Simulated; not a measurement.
# Li2S2Ge2, a composed functional: a self-consistent calculation at fixed positions

Program: an electronic-structure code (development build), plane waves with its own PAW datasets. The cell is a known structure type with other elements put in, at an estimated volume. It was generated, and needn't be a real material.

## Input

Lengths are in Å, energies in eV and positions fractional. Keys for the starting density, mixing and convergence are left out.

```yaml
crystal:
  lattice:
    - [2.227026, 3.857321, 0.0]
    - [-2.227026, 3.857321, 0.0]
    - [0.0, 0.0, 5.756854]
  atoms:
    - { symbol: Li, position: [0.0, 0.0, 0.0] }
    - { symbol: Li, position: [0.0, 0.0, 0.5] }
    - { symbol: S, position: [0.3333, 0.3334, 0.25] }
    - { symbol: S, position: [0.6666, 0.6667, 0.75] }
    - { symbol: Ge, position: [0.6667, 0.6666, 0.25] }
    - { symbol: Ge, position: [0.3334, 0.3333, 0.75] }
kpoints:
  mp_grid: { grid: [5, 5, 3], shift: [0.0, 0.0, 0.5] }
magnetization:
  spin_polarized: false
scf:
  occupations: { method: fermi_dirac, width: 0.0391 }
  lower_state_search: "off"
hamiltonian:
  pseudopotentials: { kind: paw }
  xc: { exchange: r2scan, correlation: pbe }
basis:
  ecutwfc: 500
```

## Result

- Free energy: -10826.5891 eV per cell, -1804.4315 eV per atom (its zero depends on the PAW datasets)
- Energy extrapolated to zero smearing: -10826.5811 eV per cell
- Valence electrons: 46
- k-points at the start of the run: 18
- Spin: not polarised

Electrons near each atom are the smooth valence density's integral over a sphere (radii in Å: Li 1.40, S 1.32, Ge 1.40). The spheres may overlap, only waves up to 11 Å⁻¹ are summed, and the values aren't ionic charges.

| Atom | Electrons |
|---|---|
| Li 1 | 2.54 |
| Li 2 | 2.54 |
| S 3 | 5.31 |
| S 4 | 5.31 |
| Ge 5 | 12.75 |
| Ge 6 | 12.75 |

Long-wave Fourier components of the smooth valence density, as its integral over the cell times exp(-iG·r), in electrons:

| h k l | d, Å | Re | Im |
|---|---|---|---|
| 0 1 0 | 3.857 | -10.5 | 0.00 |
| 1 0 0 | 3.857 | -10.5 | 0.00 |
| 1 1 0 | 3.857 | -10.5 | 0.00 |
| 0 1 1 | 3.204 | 12.3 | 0.01 |
| 0 1 -1 | 3.204 | -12.3 | -0.01 |
| 1 0 1 | 3.204 | 12.3 | -0.01 |
| 1 0 -1 | 3.204 | -12.3 | 0.01 |
| 1 1 1 | 3.204 | -12.3 | 0.00 |
| 1 1 -1 | 3.204 | 12.3 | 0.00 |
| 0 0 2 | 2.878 | -20.0 | 0.00 |
| 0 1 2 | 2.307 | 12.6 | 0.00 |
| 0 1 -2 | 2.307 | 12.6 | 0.00 |
| 1 0 2 | 2.307 | 12.6 | 0.00 |
| 1 0 -2 | 2.307 | 12.6 | 0.00 |

This state isn't known to be the ground state.
